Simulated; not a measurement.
# Cl8Yb6Co, r2SCAN +U: a self-consistent calculation at fixed positions

Program: an electronic-structure code (development build), plane waves with its own PAW datasets. The cell is a known structure type with other elements put in, at an estimated volume. It was generated, and needn't be a real material.

## Input

Lengths are in Å, energies in eV and positions fractional. Keys for the starting density, mixing and convergence are left out.

```yaml
crystal:
  lattice:
    - [0.0, 5.58648562, 5.58648562]
    - [5.58648562, 0.0, 5.58648562]
    - [5.58648562, 5.58648562, 0.0]
  atoms:
    - { symbol: Cl, position: [0.757, 0.243, 0.243] }
    - { symbol: Cl, position: [0.243, 0.757, 0.243] }
    - { symbol: Cl, position: [0.243, 0.757, 0.757] }
    - { symbol: Cl, position: [0.757, 0.243, 0.757] }
    - { symbol: Cl, position: [0.243, 0.243, 0.757] }
    - { symbol: Cl, position: [0.757, 0.757, 0.243] }
    - { symbol: Cl, position: [0.25, 0.25, 0.25] }
    - { symbol: Cl, position: [0.75, 0.75, 0.75] }
    - { symbol: Yb, position: [0.5, 0.0, 0.0] }
    - { symbol: Yb, position: [0.5, 0.0, 0.5] }
    - { symbol: Yb, position: [0.0, 0.5, 0.5] }
    - { symbol: Yb, position: [0.0, 0.5, 0.0] }
    - { symbol: Yb, position: [0.5, 0.5, 0.0] }
    - { symbol: Yb, position: [0.0, 0.0, 0.5] }
    - { symbol: Co, position: [0.0, 0.0, 0.0] }
kpoints:
  mp_grid: { grid: [3, 3, 3], shift: [0.0, 0.0, 0.0] }
magnetization:
  spin_polarized: false
scf:
  occupations: { method: gaussian, width: 0.0124 }
hamiltonian:
  pseudopotentials: { kind: paw }
  xc: r2scan
  hubbard:
    projectors: all-electron-ortho-atomic
    sites:
      - { species: Co, l: d, u_eff: 4.83 }
      - { species: Yb, l: f, u_eff: 6.0 }
basis:
  ecutwfc: 500
```

## Result

- Free energy: -96653.6243 eV per cell, -6443.5750 eV per atom (its zero depends on the PAW datasets)
- Energy extrapolated to zero smearing: -96653.6228 eV per cell
- Valence electrons: 217
- k-points at the start of the run: 14 (the crystal's symmetry wasn't imposed)
- Spin: not polarised

Electrons near each atom are the smooth valence density's integral over a sphere (radii in Å: Cl 1.28, Yb 1.40, Co 1.39). The spheres may overlap, only waves up to 11 Å⁻¹ are summed, and the values aren't ionic charges.

| Atom | Electrons |
|---|---|
| Cl 1 | 6.29 |
| Cl 2 | 6.30 |
| Cl 3 | 6.29 |
| Cl 4 | 6.30 |
| Cl 5 | 6.30 |
| Cl 6 | 6.30 |
| Cl 7 | 6.36 |
| Cl 8 | 6.36 |
| Yb 9 | 22.18 |
| Yb 10 | 22.18 |
| Yb 11 | 22.18 |
| Yb 12 | 22.18 |
| Yb 13 | 22.18 |
| Yb 14 | 22.18 |
| Co 15 | 16.01 |

Eigenvalues of the Hubbard occupation matrices (for one spin):

- Yb 9 4f: 1.00 1.00 1.00 1.00 1.00 1.00 1.00
- Yb 10 4f: 1.00 1.00 1.00 1.00 1.00 1.00 1.00
- Yb 11 4f: 1.00 1.00 1.00 1.00 1.00 1.00 1.00
- Yb 12 4f: 1.00 1.00 1.00 1.00 1.00 1.00 1.00
- Yb 13 4f: 1.00 1.00 1.00 1.00 1.00 1.00 1.00
- Yb 14 4f: 1.00 1.00 1.00 1.00 1.00 1.00 1.00
- Co 15 3d: 0.04 0.97 0.99 0.99 0.99

Long-wave Fourier components of the smooth valence density, as its integral over the cell times exp(-iG·r), in electrons:

| h k l | d, Å | Re | Im |
|---|---|---|---|
| 0 0 1 | 6.451 | 17.3 | 0.00 |
| 0 1 0 | 6.451 | 17.3 | 0.00 |
| 1 0 0 | 6.451 | 17.3 | 0.00 |
| 1 1 1 | 6.451 | 17.3 | 0.00 |
| 0 1 1 | 5.587 | -26.5 | 0.00 |
| 1 0 1 | 5.587 | -26.6 | 0.00 |
| 1 1 0 | 5.587 | -26.6 | 0.00 |
| 0 1 -1 | 3.950 | -23.7 | 0.00 |
| 1 0 -1 | 3.950 | -23.6 | 0.00 |
| 1 1 2 | 3.950 | -23.6 | 0.00 |
| 1 2 1 | 3.950 | -23.6 | 0.00 |
| 1 -1 0 | 3.950 | -23.6 | 0.00 |
| 2 1 1 | 3.950 | -23.7 | 0.00 |
| 1 1 -1 | 3.369 | 12.9 | 0.00 |

This state isn't known to be the ground state.
